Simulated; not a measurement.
# Sr2CaMoO6, r2SCAN: a self-consistent calculation at fixed positions

Program: an electronic-structure code (development build), plane waves with its own PAW datasets. The cell is a known structure type with other elements put in, then strained and with its atoms displaced. It was generated, and needn't be a real material.

## Input

Lengths are in Å, energies in eV and positions fractional. Keys for the starting density, mixing and convergence are left out.

```yaml
crystal:
  lattice:
    - [0.01987, 3.834653, 4.13252]
    - [3.907789, 0.105452, 4.046938]
    - [4.141534, 3.982815, -0.128292]
  atoms:
    - { symbol: Sr, position: [0.226449, 0.272362, 0.253285] }
    - { symbol: Sr, position: [0.749883, 0.739228, 0.750609] }
    - { symbol: Ca, position: [0.005826, 0.986161, 0.0029] }
    - { symbol: Mo, position: [0.522286, 0.507197, 0.48836] }
    - { symbol: O, position: [0.740209, 0.266816, 0.278992] }
    - { symbol: O, position: [0.279191, 0.726453, 0.262867] }
    - { symbol: O, position: [0.284242, 0.729731, 0.720904] }
    - { symbol: O, position: [0.722446, 0.276482, 0.730538] }
    - { symbol: O, position: [0.267657, 0.288412, 0.732891] }
    - { symbol: O, position: [0.729041, 0.709384, 0.279966] }
kpoints:
  mp_grid: { grid: [4, 4, 4], shift: [0.0, 0.5, 0.5] }
magnetization:
  spin_polarized: false
scf:
  occupations: { method: fermi_dirac }
  lower_state_search: "off"
hamiltonian:
  pseudopotentials: { kind: paw }
  xc: r2scan
basis:
  ecutwfc: 500
```

## Result

- Free energy: -17321.5573 eV per cell, -1732.1557 eV per atom (its zero depends on the PAW datasets)
- Energy extrapolated to zero smearing: -17321.5573 eV per cell
- Valence electrons: 80
- k-points at the start of the run: 32
- Spin: not polarised

Electrons near each atom are the smooth valence density's integral over a sphere (radii in Å: Sr 1.40, Ca 1.40, Mo 1.40, O 0.95). The spheres may overlap, only waves up to 11 Å⁻¹ are summed, and the values aren't ionic charges.

| Atom | Electrons |
|---|---|
| Sr 1 | 8.01 |
| Sr 2 | 8.00 |
| Ca 3 | 9.08 |
| Mo 4 | 15.43 |
| O 5 | 5.86 |
| O 6 | 5.89 |
| O 7 | 5.85 |
| O 8 | 5.95 |
| O 9 | 5.76 |
| O 10 | 5.96 |

Long-wave Fourier components of the smooth valence density, as the integral over the cell of the density times exp(-iG·r), in electrons:

| h k l | d, Å | Re | Im |
|---|---|---|---|
| 0 0 1 | 4.818 | -7.67 | -0.76 |
| 1 1 1 | 4.627 | -7.63 | 1.41 |
| 1 0 0 | 4.576 | -6.35 | 1.16 |
| 0 1 0 | 4.456 | -9.64 | 1.06 |
| 1 1 0 | 4.149 | 15.4 | -2.94 |
| 0 1 1 | 4.004 | 15.2 | 0.99 |
| 1 0 1 | 3.850 | 14.9 | -3.00 |
| 1 0 -1 | 2.959 | 13.5 | -0.90 |
| 1 1 2 | 2.869 | 13.2 | -0.33 |
| 0 1 -1 | 2.834 | 13.1 | -0.52 |
| 2 1 1 | 2.811 | 12.7 | -2.07 |
| 1 2 1 | 2.810 | 13.2 | 0.03 |
| 1 -1 0 | 2.691 | 11.8 | 0.33 |
| 1 1 -1 | 2.535 | 0.42 | 2.35 |

This state isn't known to be the ground state.
